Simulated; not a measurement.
# Be2B, r2SCAN: a self-consistent calculation at fixed positions

Program: an electronic-structure code (development build), plane waves with its own PAW datasets. The cell is strained, with displaced atoms. It was generated, and needn't be a real material.

## Input

Lengths are in Å, energies in eV and positions fractional. Keys for the starting density, mixing and convergence are left out.

```yaml
crystal:
  lattice:
    - [-0.128752, 2.429057, 2.300822]
    - [2.263723, -0.022871, 2.194941]
    - [2.333342, 2.392795, -0.09249]
  atoms:
    - { symbol: Be, position: [0.251406, 0.245839, 0.218888] }
    - { symbol: Be, position: [0.745852, 0.744351, 0.738919] }
    - { symbol: B, position: [0.964859, 0.987189, 0.046743] }
kpoints:
  mp_grid: { grid: [6, 7, 6], shift: [0.5, 0.0, 0.5] }
magnetization:
  spin_polarized: false
scf:
  occupations: { method: cold, width: 0.1923 }
  lower_state_search: "off"
hamiltonian:
  pseudopotentials: { kind: paw }
  xc: r2scan
basis:
  ecutwfc: 500
```

## Result

- Free energy: -342.7331 eV per cell, -114.2444 eV per atom (its zero depends on the PAW datasets)
- Energy extrapolated to zero smearing: -342.7339 eV per cell
- Valence electrons: 7
- k-points at the start of the run: 126
- Spin: not polarised

Electrons near each atom are the smooth valence density's integral over a sphere (radii in Å: Be 1.31, B 1.15). The spheres may overlap, only waves up to 11 Å⁻¹ are summed, and the values aren't ionic charges.

| Atom | Electrons |
|---|---|
| Be 1 | 2.37 |
| Be 2 | 2.35 |
| B 3 | 3.00 |

Long-wave Fourier components of the smooth valence density, as the integral over the cell of the density times exp(-iG·r), in electrons:

| h k l | d, Å | Re | Im |
|---|---|---|---|
| 1 0 0 | 2.828 | 1.28 | 0.31 |
| 0 0 1 | 2.773 | 1.28 | -0.40 |
| 0 1 0 | 2.658 | 1.14 | 0.10 |
| 1 1 1 | 2.626 | 1.06 | -0.02 |
| 1 0 1 | 2.422 | 0.39 | -0.18 |
| 0 1 1 | 2.356 | 0.39 | -0.32 |
| 1 1 0 | 2.288 | 0.38 | 0.25 |
| 1 0 -1 | 1.716 | 0.08 | 0.11 |
| 1 -1 0 | 1.710 | 0.07 | 0.03 |
| 1 1 2 | 1.669 | 0.00 | -0.07 |
| 0 1 -1 | 1.660 | 0.01 | 0.06 |
| 1 2 1 | 1.576 | -0.05 | -0.02 |
| 2 0 1 | 1.473 | -0.04 | -0.05 |
| 1 -1 -1 | 1.466 | -0.04 | 0.04 |

This state isn't known to be the ground state.
